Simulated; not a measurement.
# Ir4Pt2, a composed functional: a self-consistent calculation at fixed positions

Program: an electronic-structure code (development build), plane waves with its own PAW datasets. The cell is a known structure type with other elements put in, at an estimated volume. It was generated, and needn't be a real material.

## Input

Lengths are in Å, energies in eV and positions fractional. Keys for the starting density, mixing and convergence are left out.

```yaml
crystal:
  lattice:
    - [0.0, 3.456192, 3.456192]
    - [3.456192, 0.0, 3.456192]
    - [3.456192, 3.456192, 0.0]
  atoms:
    - { symbol: Ir, position: [0.625, 0.625, 0.625] }
    - { symbol: Ir, position: [0.125, 0.625, 0.625] }
    - { symbol: Ir, position: [0.625, 0.625, 0.125] }
    - { symbol: Ir, position: [0.625, 0.125, 0.625] }
    - { symbol: Pt, position: [0.0, 0.0, 0.0] }
    - { symbol: Pt, position: [0.25, 0.25, 0.25] }
kpoints:
  mp_grid: { grid: [3, 3, 3], shift: [0, 0, 0] }
magnetization:
  spin_polarized: false
scf:
  occupations: { method: methfessel_paxton, width: 0.0116 }
hamiltonian:
  pseudopotentials: { kind: paw }
  xc:
    exchange: pbe
    correlation: pbe
    exx: { coeff: 0.141, omega: 0.106 }
basis:
  ecutwfc: 420
```

## Result

The hybrid ran on the mesh above. Its free energy and density were then corrected to a 5×5×5 mesh, by adding the change that a PBE run showed between the two meshes.

- Free energy: -72787.4450 eV per cell, -12131.2408 eV per atom (its zero depends on the PAW datasets)
- Valence electrons: 104
- k-points at the start of the run: 4
- Spin: not polarised

Electrons near each atom are the smooth valence density's integral over a sphere (radii in Å: Ir 1.40, Pt 1.40). The spheres may overlap, only waves up to 11 Å⁻¹ are summed, and the values aren't ionic charges.

| Atom | Electrons |
|---|---|
| Ir 1 | 16.78 |
| Ir 2 | 16.78 |
| Ir 3 | 16.78 |
| Ir 4 | 16.78 |
| Pt 5 | 17.05 |
| Pt 6 | 17.05 |

Long-wave Fourier components of the smooth valence density, as its integral over the cell times exp(-iG·r), in electrons:

| h k l | d, Å | Re | Im |
|---|---|---|---|
| 0 1 0 | 3.991 | -4.11 | 4.11 |
| 1 0 0 | 3.991 | -4.11 | 4.11 |
| 1 1 1 | 3.991 | -4.11 | -4.11 |
| 0 0 1 | 3.991 | -4.11 | 4.11 |
| 1 2 1 | 2.444 | 17.2 | 0.00 |
| 2 1 1 | 2.444 | 17.2 | 0.00 |
| 0 1 -1 | 2.444 | 17.2 | 0.00 |
| 1 0 -1 | 2.444 | 17.2 | 0.00 |
| 1 1 2 | 2.444 | 17.2 | 0.00 |
| 1 -1 0 | 2.444 | 17.2 | 0.00 |
| 0 2 1 | 2.084 | 15.5 | 15.5 |
| 2 0 1 | 2.084 | 15.5 | 15.5 |
| 2 2 1 | 2.084 | 15.5 | -15.5 |
| 0 1 2 | 2.084 | 15.5 | 15.5 |

This state isn't known to be the ground state.
